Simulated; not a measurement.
# Ta2P2Se2, PBE: a self-consistent calculation at fixed positions

Program: an electronic-structure code (development build), plane waves with its own PAW datasets. The cell is a known structure type with other elements put in, then strained and with its atoms displaced. It was generated, and needn't be a real material.

## Input

Lengths are in Å, energies in eV and positions fractional. Keys for the starting density, mixing and convergence are left out.

```yaml
crystal:
  lattice:
    - [-0.143955, -0.111187, 4.741446]
    - [3.488089, 0.030592, -0.103375]
    - [1.870499, 6.08115, -2.564595]
  atoms:
    - { symbol: Ta, position: [0.620811, 0.858401, 0.252958] }
    - { symbol: Ta, position: [0.36927, 0.144526, 0.798119] }
    - { symbol: P, position: [0.190102, 0.461406, 0.019869] }
    - { symbol: P, position: [0.783965, 0.521198, 0.040411] }
    - { symbol: Se, position: [0.235016, 0.831724, 0.431311] }
    - { symbol: Se, position: [0.796178, 0.225281, 0.563952] }
kpoints:
  mp_grid: { grid: [4, 5, 3], shift: [0.0, 0.0, 0.5] }
magnetization:
  spin_polarized: false
scf:
  occupations: { method: fermi_dirac }
  lower_state_search: "off"
hamiltonian:
  pseudopotentials: { kind: paw }
  xc: pbe
basis:
  ecutwfc: 420
```

## Result

- Free energy: -32316.4420 eV per cell, -5386.0737 eV per atom (its zero depends on the PAW datasets)
- Energy extrapolated to zero smearing: -32316.3993 eV per cell
- Valence electrons: 68
- k-points at the start of the run: 31
- Spin: not polarised

Electrons near each atom are the smooth valence density's integral over a sphere (radii in Å: Ta 1.40, P 1.39, Se 1.40). The spheres may overlap, only waves up to 11 Å⁻¹ are summed, and the values aren't ionic charges.

| Atom | Electrons |
|---|---|
| Ta 1 | 11.55 |
| Ta 2 | 11.28 |
| P 3 | 5.07 |
| P 4 | 5.18 |
| Se 5 | 15.24 |
| Se 6 | 15.36 |

Long-wave Fourier components of the smooth valence density, as its integral over the cell times exp(-iG·r), in electrons:

| h k l | d, Å | Re | Im |
|---|---|---|---|
| 0 0 1 | 6.005 | -15.6 | -2.34 |
| 1 0 -1 | 4.473 | -7.50 | -3.16 |
| 1 0 0 | 4.334 | -6.13 | -0.72 |
| 0 1 1 | 3.359 | 10.3 | -1.91 |
| 0 1 0 | 3.331 | 12.4 | -1.65 |
| 1 0 -2 | 3.128 | -6.70 | 4.16 |
| 0 0 2 | 3.002 | 6.12 | 3.09 |
| 1 0 1 | 2.989 | -3.48 | -0.06 |
| 1 -1 -1 | 2.888 | 9.03 | -1.09 |
| 1 1 0 | 2.729 | 6.52 | -5.98 |
| 0 1 2 | 2.648 | -15.7 | 3.48 |
| 1 -1 -2 | 2.646 | -23.1 | -2.58 |
| 0 1 -1 | 2.607 | -22.9 | 0.90 |
| 1 -1 0 | 2.562 | -15.7 | -1.27 |

This state isn't known to be the ground state.
